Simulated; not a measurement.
# SmCu5, r2SCAN: a self-consistent calculation at fixed positions

Program: an electronic-structure code (development build), plane waves with its own PAW datasets. The cell is a slab in vacuum. It was generated, and needn't be a real material.

## Input

Lengths are in Å, energies in eV and positions fractional. Keys for the starting density, mixing and convergence are left out.

```yaml
crystal:
  lattice:
    - [4.132996, 0.0, 0.0]
    - [0.112337, 5.209551, 0.0]
    - [0.0, 0.0, 19.90629946]
  atoms:
    - { symbol: Sm, position: [0.966677, 0.424635, 0.57299949], spin: 5.0 }
    - { symbol: Cu, position: [0.99621, 0.411831, 0.42700051], spin: 1.0 }
    - { symbol: Cu, position: [0.988192, 0.912298, 0.49860302], spin: 1.0 }
    - { symbol: Cu, position: [0.52818, 0.653627, 0.46419722], spin: 1.0 }
    - { symbol: Cu, position: [0.453281, 0.925563, 0.57086928], spin: 1.0 }
    - { symbol: Cu, position: [0.451742, 0.149377, 0.46832477], spin: 1.0 }
kpoints:
  mp_grid: { grid: [4, 4, 1], shift: [0.0, 0.0, 0.0] }
magnetization:
  spin_polarized: true
scf:
  occupations: { method: fermi_dirac, width: 0.0179 }
hamiltonian:
  pseudopotentials: { kind: paw }
  xc: r2scan
efield:
  axis: 3
  dipole_correction: true
basis:
  ecutwfc: 500
```

## Result

- Free energy: -41411.4592 eV per cell, -6901.9099 eV per atom (its zero depends on the PAW datasets)
- Energy extrapolated to zero smearing: -41411.4559 eV per cell
- Valence electrons: 111
- k-points at the start of the run: 10
- Spin: collinear
- Total spin moment of the cell: about 5.9 μB

Electrons near each atom are the smooth valence density's integral over a sphere (radii in Å: Sm 1.40, Cu 1.40). The spheres may overlap, only waves up to 11 Å⁻¹ are summed, and the values aren't ionic charges. The spin moments are the program's own, from other spheres that don't overlap.

| Atom | Electrons | Spin moment, μB |
|---|---|---|
| Sm 1 | 13.68 | 5.67 |
| Cu 2 | 18.32 | -0.01 |
| Cu 3 | 18.61 | -0.01 |
| Cu 4 | 18.52 | -0.01 |
| Cu 5 | 18.46 | -0.02 |
| Cu 6 | 18.56 | -0.01 |

Long-wave Fourier components of the smooth valence density, as its integral over the cell times exp(-iG·r), in electrons:

| h k l | d, Å | Re | Im |
|---|---|---|---|
| 0 0 1 | 19.906 | -104 | -1.42 |
| 0 0 2 | 9.953 | 84.1 | 4.04 |
| 0 0 3 | 6.635 | -57.0 | -8.37 |
| 0 1 0 | 5.210 | 4.82 | 2.38 |
| 0 1 1 | 5.040 | -10.4 | 5.28 |
| 0 1 -1 | 5.040 | -1.61 | -11.4 |
| 0 0 4 | 4.977 | 28.6 | 14.0 |
| 0 1 2 | 4.615 | 16.9 | -10.0 |
| 0 1 -2 | 4.615 | 1.34 | 19.6 |
| 1 0 0 | 4.132 | -3.87 | -2.83 |
| 0 1 3 | 4.098 | -22.6 | 11.1 |
| 0 1 -3 | 4.098 | -3.76 | -25.3 |
| 1 0 1 | 4.046 | 5.33 | -0.05 |
| 1 0 -1 | 4.046 | 3.52 | 5.29 |

This state isn't known to be the ground state. An open f shell has many self-consistent states, and a run often ends in a higher one.
